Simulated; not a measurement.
# SrPdSn3, a composed functional: a self-consistent calculation at fixed positions

Program: an electronic-structure code (development build), plane waves with its own PAW datasets. The cell matches entry 1523463 of the Crystallography Open Database, at 1.022 times its volume per atom.

## Input

Lengths are in Å, energies in eV and positions fractional. Keys for the starting density, mixing and convergence are left out.

```yaml
crystal:
  lattice:
    - [0.0, 4.825686, 0.0]
    - [4.825686, 0.0, 0.0]
    - [2.412843, 2.412843, -5.656832]
  atoms:
    - { symbol: Sr, position: [0.0, 0.0, 0.0] }
    - { symbol: Pd, position: [0.642, 0.642, 0.716] }
    - { symbol: Sn, position: [0.745, 0.245, 0.51] }
    - { symbol: Sn, position: [0.245, 0.745, 0.51] }
    - { symbol: Sn, position: [0.409, 0.409, 0.182] }
kpoints:
  mp_grid: { grid: [3, 3, 2], shift: [0, 0, 0] }
magnetization:
  spin_polarized: false
scf:
  occupations: { method: fermi_dirac }
hamiltonian:
  pseudopotentials: { kind: paw }
  xc:
    exchange: pbe
    correlation: pbe
    exx: { coeff: 0.435, omega: 0.117 }
basis:
  ecutwfc: 420
```

## Result

The hybrid ran on the mesh above. Its free energy and density were then corrected to a 4×4×3 mesh, by adding the change that a PBE run showed between the two meshes.

- Free energy: -28623.8421 eV per cell, -5724.7684 eV per atom (its zero depends on the PAW datasets)
- Valence electrons: 70
- k-points at the start of the run: 8
- Spin: not polarised

Electrons near each atom are the smooth valence density's integral over a sphere (radii in Å: Sr 1.40, Pd 1.40, Sn 1.40). The spheres may overlap, only waves up to 11 Å⁻¹ are summed, and the values aren't ionic charges.

| Atom | Electrons |
|---|---|
| Sr 1 | 7.95 |
| Pd 2 | 17.50 |
| Sn 3 | 12.23 |
| Sn 4 | 12.23 |
| Sn 5 | 12.27 |

Long-wave Fourier components of the smooth valence density, as its integral over the cell times exp(-iG·r), in electrons:

| h k l | d, Å | Re | Im |
|---|---|---|---|
| 0 0 1 | 5.657 | -14.3 | 6.31 |
| 0 1 0 | 4.439 | -11.6 | 5.72 |
| 0 1 1 | 4.439 | -11.6 | -5.71 |
| 1 0 0 | 4.439 | -11.6 | 5.72 |
| 1 0 1 | 4.439 | -11.6 | -5.71 |
| 1 1 1 | 3.412 | 9.01 | 0.00 |
| 1 -1 0 | 3.412 | 9.01 | 0.00 |
| 0 1 2 | 2.971 | 16.1 | 2.79 |
| 0 1 -1 | 2.971 | 16.1 | -2.78 |
| 1 0 2 | 2.971 | 16.1 | 2.79 |
| 1 0 -1 | 2.971 | 16.1 | -2.78 |
| 1 1 0 | 2.922 | 21.1 | -2.98 |
| 1 1 2 | 2.922 | 21.1 | 2.97 |
| 1 -1 1 | 2.922 | 21.1 | 2.97 |

This state isn't known to be the ground state.
